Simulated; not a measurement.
# Hg2Cs4Cl4Os4, PBE: a self-consistent calculation at fixed positions

Program: an electronic-structure code (development build), plane waves with its own PAW datasets. The cell is a slab in vacuum. It was generated, and needn't be a real material.

## Input

Lengths are in Å, energies in eV and positions fractional. Keys for the starting density, mixing and convergence are left out.

```yaml
crystal:
  lattice:
    - [7.37539, 0.0, 0.0]
    - [-0.001629, 7.141318, 0.0]
    - [0.0, 0.0, 24.95673666]
  atoms:
    - { symbol: Hg, position: [0.720217, 0.116411, 0.3405894] }
    - { symbol: Hg, position: [0.000255, 0.603528, 0.56336702] }
    - { symbol: Cs, position: [0.843252, 0.12756, 0.64366359] }
    - { symbol: Cs, position: [0.495192, 0.619912, 0.60736883] }
    - { symbol: Cl, position: [0.943595, 0.850475, 0.36414476] }
    - { symbol: Cl, position: [0.785344, 0.383384, 0.53691861] }
    - { symbol: Cl, position: [0.943594, 0.343956, 0.36408997] }
    - { symbol: Cl, position: [0.790291, 0.852843, 0.54088753] }
    - { symbol: Cs, position: [0.054343, 0.117386, 0.46674565] }
    - { symbol: Cs, position: [0.681297, 0.625944, 0.43370091] }
    - { symbol: Os, position: [0.311262, 0.102752, 0.58760475] }
    - { symbol: Os, position: [0.038193, 0.625477, 0.6594106] }
    - { symbol: Os, position: [0.523942, 0.113894, 0.41864126] }
    - { symbol: Os, position: [0.224437, 0.607282, 0.48513751] }
kpoints:
  mp_grid: { grid: [3, 3, 1], shift: [0.5, 0.5, 0.0] }
magnetization:
  spin_polarized: false
scf:
  occupations: { method: fermi_dirac }
  lower_state_search: "off"
hamiltonian:
  pseudopotentials: { kind: paw }
  xc: pbe
efield:
  axis: 3
  dipole_correction: true
basis:
  ecutwfc: 420
```

## Result

- Free energy: -100143.6716 eV per cell, -7153.1194 eV per atom (its zero depends on the PAW datasets)
- Energy extrapolated to zero smearing: -100142.7790 eV per cell
- Valence electrons: 168
- k-points at the start of the run: 5
- Spin: not polarised

Electrons near each atom are the smooth valence density's integral over a sphere (radii in Å: Hg 1.40, Cs 1.40, Cl 1.28, Os 1.40). The spheres may overlap, only waves up to 11 Å⁻¹ are summed, and the values aren't ionic charges.

| Atom | Electrons |
|---|---|
| Hg 1 | 18.70 |
| Hg 2 | 18.97 |
| Cs 3 | 6.69 |
| Cs 4 | 6.70 |
| Cl 5 | 6.19 |
| Cl 6 | 6.32 |
| Cl 7 | 6.23 |
| Cl 8 | 6.28 |
| Cs 9 | 6.71 |
| Cs 10 | 6.72 |
| Os 11 | 14.20 |
| Os 12 | 14.48 |
| Os 13 | 14.39 |
| Os 14 | 14.34 |

Long-wave Fourier components of the smooth valence density, as its integral over the cell times exp(-iG·r), in electrons:

| h k l | d, Å | Re | Im |
|---|---|---|---|
| 0 0 1 | 24.957 | -132 | 3.25 |
| 0 0 2 | 12.478 | 52.4 | -7.68 |
| 0 0 3 | 8.319 | 15.7 | 12.8 |
| 1 0 0 | 7.375 | 27.1 | 15.4 |
| 0 1 0 | 7.141 | -0.68 | 0.79 |
| 1 0 1 | 7.073 | 3.35 | 9.85 |
| 1 0 -1 | 7.073 | -41.7 | -21.7 |
| 0 1 1 | 6.866 | -16.0 | -26.0 |
| 0 1 -1 | 6.866 | 25.1 | 18.6 |
| 1 0 2 | 6.349 | -23.5 | -34.7 |
| 1 0 -2 | 6.349 | 29.9 | 7.75 |
| 0 0 4 | 6.239 | -35.8 | -16.0 |
| 0 1 2 | 6.198 | 11.8 | 37.1 |
| 0 1 -2 | 6.198 | -37.7 | -17.1 |

This state isn't known to be the ground state.
